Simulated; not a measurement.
# O6Cr2, PBE with spin-orbit coupling: a self-consistent calculation at fixed positions

Program: an electronic-structure code (development build), plane waves with its own PAW datasets. The cell is strained, with displaced atoms. It was generated, and needn't be a real material.

## Input

Lengths are in Å, energies in eV and positions fractional. Keys for the starting density, mixing and convergence are left out.

```yaml
crystal:
  lattice:
    - [2.43530888, 4.38897094, -0.00343943]
    - [2.44505758, -4.39442688, -0.02984791]
    - [0.0399184, -0.01772396, -5.87167529]
  atoms:
    - { symbol: O, position: [0.1427968, 0.45625987, 0.75065825] }
    - { symbol: O, position: [0.45138132, 0.14302838, 0.24437846] }
    - { symbol: Cr, position: [0.90196459, 0.10187769, 0.74966472], spin: 3, spin_axis: [0.0068, -0.00302, -0.99997] }
    - { symbol: Cr, position: [0.10856299, 0.9114193, 0.24730022], spin: 3, spin_axis: [0.0068, -0.00302, -0.99997] }
    - { symbol: O, position: [0.88908183, 0.88017169, 0.00239127] }
    - { symbol: O, position: [0.87944437, 0.88699252, 0.5000469] }
    - { symbol: O, position: [0.65060787, 0.20544043, 0.75195683] }
    - { symbol: O, position: [0.21120686, 0.65892658, 0.25507469] }
kpoints:
  mp_grid: { grid: [4, 4, 3], shift: [0.5, 0.5, 0.5] }
magnetization:
  noncollinear: true
  spin_orbit: true
scf:
  occupations: { method: fermi_dirac }
hamiltonian:
  pseudopotentials: { kind: paw_fr }
  xc: pbe
basis:
  ecutwfc: 420
```

## Result

- Free energy: -10155.9247 eV per cell, -1269.4906 eV per atom (its zero depends on the PAW datasets)
- Energy extrapolated to zero smearing: -10155.9242 eV per cell
- Valence electrons: 64
- k-points at the start of the run: 48
- Spin: spinor wavefunctions, with every site's spin moment under 0.01 μB

Electrons near each atom are the smooth valence density's integral over a sphere (radii in Å: O 0.95, Cr 1.40). The spheres may overlap, only waves up to 11 Å⁻¹ are summed, and the values aren't ionic charges.

| Atom | Electrons |
|---|---|
| O 1 | 5.71 |
| O 2 | 5.82 |
| Cr 3 | 16.36 |
| Cr 4 | 16.69 |
| O 5 | 5.68 |
| O 6 | 5.66 |
| O 7 | 5.62 |
| O 8 | 5.62 |

Long-wave Fourier components of the smooth valence density, as its integral over the cell times exp(-iG·r), in electrons:

| h k l | d, Å | Re | Im |
|---|---|---|---|
| 0 0 1 | 5.871 | 0.28 | -0.07 |
| 1 -1 0 | 4.392 | 3.71 | -0.12 |
| 0 1 0 | 4.270 | 22.6 | 0.17 |
| 1 0 0 | 4.262 | 21.6 | -0.06 |
| 1 -1 -1 | 3.527 | 24.8 | -0.55 |
| 1 -1 1 | 3.507 | -24.6 | -1.25 |
| 0 1 1 | 3.478 | 17.6 | -4.24 |
| 1 0 1 | 3.464 | -18.1 | 3.70 |
| 1 0 -1 | 3.434 | 18.2 | -4.11 |
| 0 1 -1 | 3.429 | -17.2 | 4.08 |
| 0 0 2 | 2.936 | -26.6 | -0.38 |
| 1 -2 0 | 2.513 | 6.82 | -13.9 |
| 2 -1 0 | 2.508 | 5.96 | 14.0 |
| 1 -1 -2 | 2.447 | 13.1 | 0.49 |

This state isn't known to be the ground state.
